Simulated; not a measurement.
# MnZn15O16, PBEsol: a self-consistent calculation at fixed positions

Program: an electronic-structure code (development build), plane waves with its own PAW datasets. The cell is a crystal's, with a point defect. It was generated, and needn't be a real material.

## Input

Lengths are in Å, energies in eV and positions fractional. Keys for the starting density, mixing and convergence are left out.

```yaml
crystal:
  lattice:
    - [6.58668423, 0.0, 0.0]
    - [-3.29334212, 5.70423587, 0.0]
    - [0.0, 0.0, 10.63749504]
  atoms:
    - { symbol: Mn, position: [0.166666667, 0.833333333, 0.0], spin: 4.0 }
    - { symbol: Zn, position: [0.166666667, 0.833333333, 0.5] }
    - { symbol: Zn, position: [0.166666667, 0.333333333, 0.0] }
    - { symbol: Zn, position: [0.166666667, 0.333333333, 0.5] }
    - { symbol: Zn, position: [0.666666667, 0.833333333, 0.0] }
    - { symbol: Zn, position: [0.666666667, 0.833333333, 0.5] }
    - { symbol: Zn, position: [0.666666667, 0.333333333, 0.0] }
    - { symbol: Zn, position: [0.666666667, 0.333333333, 0.5] }
    - { symbol: Zn, position: [0.333333333, 0.666666667, 0.25] }
    - { symbol: Zn, position: [0.333333333, 0.666666667, 0.75] }
    - { symbol: Zn, position: [0.333333333, 0.166666667, 0.25] }
    - { symbol: Zn, position: [0.333333333, 0.166666667, 0.75] }
    - { symbol: Zn, position: [0.833333333, 0.666666667, 0.25] }
    - { symbol: Zn, position: [0.833333333, 0.666666667, 0.75] }
    - { symbol: Zn, position: [0.833333333, 0.166666667, 0.25] }
    - { symbol: Zn, position: [0.833333333, 0.166666667, 0.75] }
    - { symbol: O, position: [0.166666667, 0.833333333, 0.198342258] }
    - { symbol: O, position: [0.166666667, 0.833333333, 0.6895] }
    - { symbol: O, position: [0.166666667, 0.333333333, 0.1895] }
    - { symbol: O, position: [0.166666667, 0.333333333, 0.6895] }
    - { symbol: O, position: [0.666666667, 0.833333333, 0.1895] }
    - { symbol: O, position: [0.666666667, 0.833333333, 0.6895] }
    - { symbol: O, position: [0.666666667, 0.333333333, 0.1895] }
    - { symbol: O, position: [0.666666667, 0.333333333, 0.6895] }
    - { symbol: O, position: [0.333333333, 0.666666667, 0.4395] }
    - { symbol: O, position: [0.341142832, 0.658857168, 0.936665152] }
    - { symbol: O, position: [0.333333333, 0.166666667, 0.4395] }
    - { symbol: O, position: [0.341142832, 0.182285665, 0.936665152] }
    - { symbol: O, position: [0.833333333, 0.666666667, 0.4395] }
    - { symbol: O, position: [0.817714335, 0.658857168, 0.936665152] }
    - { symbol: O, position: [0.833333333, 0.166666667, 0.4395] }
    - { symbol: O, position: [0.833333333, 0.166666667, 0.9395] }
kpoints:
  mp_grid: { grid: [3, 3, 2], shift: [0.0, 0.0, 0.5] }
magnetization:
  spin_polarized: true
scf:
  occupations: { method: fermi_dirac }
hamiltonian:
  pseudopotentials: { kind: paw }
  xc: pbesol
basis:
  ecutwfc: 420
total_charge: 1
```

## Result

- Free energy: -62067.7204 eV per cell, -1939.6163 eV per atom (its zero depends on the PAW datasets)
- Energy extrapolated to zero smearing: -62067.6186 eV per cell
- Valence electrons: 290
- k-points at the start of the run: 4
- Spin: collinear

Electrons near each atom are the smooth valence density's integral over a sphere (radii in Å: Mn 1.40, Zn 1.40, O 0.95). The spheres may overlap, only waves up to 11 Å⁻¹ are summed, and the values aren't ionic charges. The spin moments are the program's own, from other spheres that don't overlap.

| Atom | Electrons | Spin moment, μB |
|---|---|---|
| Mn 1 | 14.07 | 3.70 |
| Zn 2 | 11.60 | 0.00 |
| Zn 3 | 11.67 | 0.00 |
| Zn 4 | 11.59 | 0.00 |
| Zn 5 | 11.67 | 0.00 |
| Zn 6 | 11.59 | 0.00 |
| Zn 7 | 11.67 | 0.00 |
| Zn 8 | 11.59 | 0.00 |
| Zn 9 | 11.63 | 0.00 |
| Zn 10 | 11.63 | 0.00 |
| Zn 11 | 11.63 | 0.00 |
| Zn 12 | 11.63 | 0.00 |
| Zn 13 | 11.63 | 0.00 |
| Zn 14 | 11.63 | 0.00 |
| Zn 15 | 11.60 | 0.00 |
| Zn 16 | 11.60 | 0.00 |
| O 17 | 5.65 | 0.02 |
| O 18 | 5.64 | -0.01 |
| O 19 | 5.64 | -0.01 |
| O 20 | 5.65 | -0.01 |
| O 21 | 5.64 | -0.01 |
| O 22 | 5.65 | -0.01 |
| O 23 | 5.64 | -0.01 |
| O 24 | 5.65 | -0.01 |
| O 25 | 5.64 | -0.01 |
| O 26 | 5.65 | 0.01 |
| O 27 | 5.64 | -0.01 |
| O 28 | 5.65 | 0.01 |
| O 29 | 5.64 | -0.01 |
| O 30 | 5.65 | 0.01 |
| O 31 | 5.64 | 0.00 |
| O 32 | 5.65 | -0.01 |

Long-wave Fourier components of the smooth valence density, as its integral over the cell times exp(-iG·r), in electrons:

| h k l | d, Å | Re | Im |
|---|---|---|---|
| 0 0 1 | 10.637 | 2.34 | 0.17 |
| 0 1 0 | 5.704 | 0.31 | 1.61 |
| 1 0 0 | 5.704 | 0.31 | -1.61 |
| 1 -1 0 | 5.704 | -0.31 | -1.61 |
| 0 0 2 | 5.319 | 1.62 | 0.85 |
| 0 1 1 | 5.027 | 0.45 | 0.88 |
| 0 1 -1 | 5.027 | 0.03 | 1.78 |
| 1 0 1 | 5.027 | 0.03 | -1.78 |
| 1 0 -1 | 5.027 | 0.45 | -0.88 |
| 1 -1 1 | 5.027 | -0.45 | -0.88 |
| 1 -1 -1 | 5.027 | -0.03 | -1.78 |
| 0 1 2 | 3.890 | 0.24 | 0.69 |
| 0 1 -2 | 3.890 | 0.53 | 1.60 |
| 1 0 2 | 3.890 | 0.53 | -1.60 |

This state isn't known to be the ground state.
